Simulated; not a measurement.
# Ba2Ni2F8, r2SCAN with spin-orbit coupling: a self-consistent calculation at fixed positions

Program: an electronic-structure code (development build), plane waves with its own PAW datasets. The cell is strained, with displaced atoms. It was generated, and needn't be a real material.

## Input

Lengths are in Å, energies in eV and positions fractional. Keys for the starting density, mixing and convergence are left out.

```yaml
crystal:
  lattice:
    - [4.149705, -0.003948, -0.034285]
    - [2.081731, -7.004341, -0.086418]
    - [0.047876, -0.055525, -5.691159]
  atoms:
    - { symbol: Ba, position: [0.167176, 0.712178, 0.213621] }
    - { symbol: Ba, position: [0.883561, 0.275151, 0.733136] }
    - { symbol: Ni, position: [0.365079, 0.180911, 0.256513] }
    - { symbol: Ni, position: [0.567987, 0.836174, 0.768086] }
    - { symbol: F, position: [0.294885, 0.411964, 0.46248] }
    - { symbol: F, position: [0.695568, 0.626529, 0.980625] }
    - { symbol: F, position: [0.369961, 0.320846, 0.973391] }
    - { symbol: F, position: [0.651591, 0.67855, 0.495327] }
    - { symbol: F, position: [0.521401, 0.929628, 0.09118] }
    - { symbol: F, position: [0.479698, 0.053135, 0.593138] }
    - { symbol: F, position: [0.947989, 0.146559, 0.267891] }
    - { symbol: F, position: [0.003872, 0.855411, 0.788571] }
kpoints:
  mp_grid: { grid: [5, 3, 3], shift: [0.0, 0.0, 0.0] }
magnetization:
  noncollinear: true
  spin_orbit: true
scf:
  occupations: { method: gaussian, width: 0.1554 }
hamiltonian:
  pseudopotentials: { kind: paw_fr }
  xc: r2scan
basis:
  ecutwfc: 500
```

## Result

- Free energy: -30078.3319 eV per cell, -2506.5277 eV per atom (its zero depends on the PAW datasets)
- Energy extrapolated to zero smearing: -30078.2833 eV per cell
- Valence electrons: 112
- k-points at the start of the run: 23
- Spin: spinor wavefunctions, with every site's spin moment under 0.01 μB

Electrons near each atom are the smooth valence density's integral over a sphere (radii in Å: Ba 1.40, Ni 1.38, F 0.96). The spheres may overlap, only waves up to 11 Å⁻¹ are summed, and the values aren't ionic charges.

| Atom | Electrons |
|---|---|
| Ba 1 | 7.42 |
| Ba 2 | 7.37 |
| Ni 3 | 17.94 |
| Ni 4 | 18.42 |
| F 5 | 6.75 |
| F 6 | 6.79 |
| F 7 | 6.78 |
| F 8 | 6.75 |
| F 9 | 6.77 |
| F 10 | 6.79 |
| F 11 | 6.75 |
| F 12 | 6.75 |

Long-wave Fourier components of the smooth valence density, as its integral over the cell times exp(-iG·r), in electrons:

| h k l | d, Å | Re | Im |
|---|---|---|---|
| 0 1 0 | 7.001 | 17.0 | 0.97 |
| 0 0 1 | 5.690 | 2.93 | 0.07 |
| 0 1 1 | 4.459 | -21.7 | 8.47 |
| 0 1 -1 | 4.374 | 25.1 | 3.72 |
| 1 1 0 | 3.980 | -32.5 | -3.48 |
| 1 0 0 | 3.977 | -28.9 | -3.84 |
| 0 2 0 | 3.501 | -23.7 | 1.33 |
| 1 1 1 | 3.295 | 9.55 | -1.52 |
| 1 0 1 | 3.275 | -21.7 | 0.29 |
| 1 0 -1 | 3.244 | 19.4 | 5.62 |
| 1 1 -1 | 3.229 | -9.67 | -1.07 |
| 1 2 0 | 3.104 | 3.31 | -3.36 |
| 1 -1 0 | 3.099 | 13.2 | 4.31 |
| 0 2 1 | 3.008 | -34.1 | 9.69 |

A later search on this cell and these settings reached a state 257 meV per atom lower, so the state above isn't the ground state.
